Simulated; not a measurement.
# Sc2La2Si2, a composed functional: a self-consistent calculation at fixed positions

Program: an electronic-structure code (development build), plane waves with its own PAW datasets. The cell is a known structure type with other elements put in, at an estimated volume. It was generated, and needn't be a real material.

## Input

Lengths are in Å, energies in eV and positions fractional. Keys for the starting density, mixing and convergence are left out.

```yaml
crystal:
  lattice:
    - [0.0, 4.267365, 0.0]
    - [4.267365, 0.0, 0.0]
    - [2.133683, 2.133683, -7.839235]
  atoms:
    - { symbol: Sc, position: [0.5, 0.0, 0.0] }
    - { symbol: Sc, position: [0.0, 0.5, 0.0] }
    - { symbol: La, position: [0.326, 0.326, 0.348] }
    - { symbol: La, position: [0.674, 0.674, 0.652] }
    - { symbol: Si, position: [0.124, 0.124, 0.752] }
    - { symbol: Si, position: [0.876, 0.876, 0.248] }
kpoints:
  mp_grid: { grid: [5, 5, 3], shift: [0.0, 0.0, 0.0] }
magnetization:
  spin_polarized: false
scf:
  occupations: { method: fermi_dirac }
  lower_state_search: "off"
hamiltonian:
  pseudopotentials: { kind: paw }
  xc: { exchange: r2scan, correlation: pbesol }
basis:
  ecutwfc: 500
```

## Result

- Free energy: -18124.6248 eV per cell, -3020.7708 eV per atom (its zero depends on the PAW datasets)
- Energy extrapolated to zero smearing: -18124.5268 eV per cell
- Valence electrons: 52
- k-points at the start of the run: 24
- Spin: not polarised

Electrons near each atom are the smooth valence density's integral over a sphere (radii in Å: Sc 1.40, La 1.40, Si 1.40). The spheres may overlap, only waves up to 11 Å⁻¹ are summed, and the values aren't ionic charges.

| Atom | Electrons |
|---|---|
| Sc 1 | 9.55 |
| Sc 2 | 9.55 |
| La 3 | 8.26 |
| La 4 | 8.26 |
| Si 5 | 3.46 |
| Si 6 | 3.46 |

Long-wave Fourier components of the smooth valence density, as its integral over the cell times exp(-iG·r), in electrons:

| h k l | d, Å | Re | Im |
|---|---|---|---|
| 0 0 1 | 7.839 | 9.31 | 0.00 |
| 0 1 0 | 4.118 | -2.60 | 0.00 |
| 0 1 1 | 4.118 | -2.60 | 0.00 |
| 1 0 0 | 4.118 | -2.60 | 0.00 |
| 1 0 1 | 4.118 | -2.60 | 0.00 |
| 0 0 2 | 3.920 | 7.25 | 0.00 |
| 0 1 -1 | 3.305 | 7.02 | 0.00 |
| 1 0 -1 | 3.305 | 7.02 | 0.00 |
| 0 1 2 | 3.305 | 7.02 | 0.00 |
| 1 0 2 | 3.305 | 7.02 | 0.00 |
| 1 1 1 | 3.018 | -2.14 | 0.00 |
| 1 -1 0 | 3.018 | -2.14 | 0.00 |
| 1 1 0 | 2.816 | -15.9 | 0.00 |
| 1 1 2 | 2.816 | -15.9 | 0.00 |

This state isn't known to be the ground state.
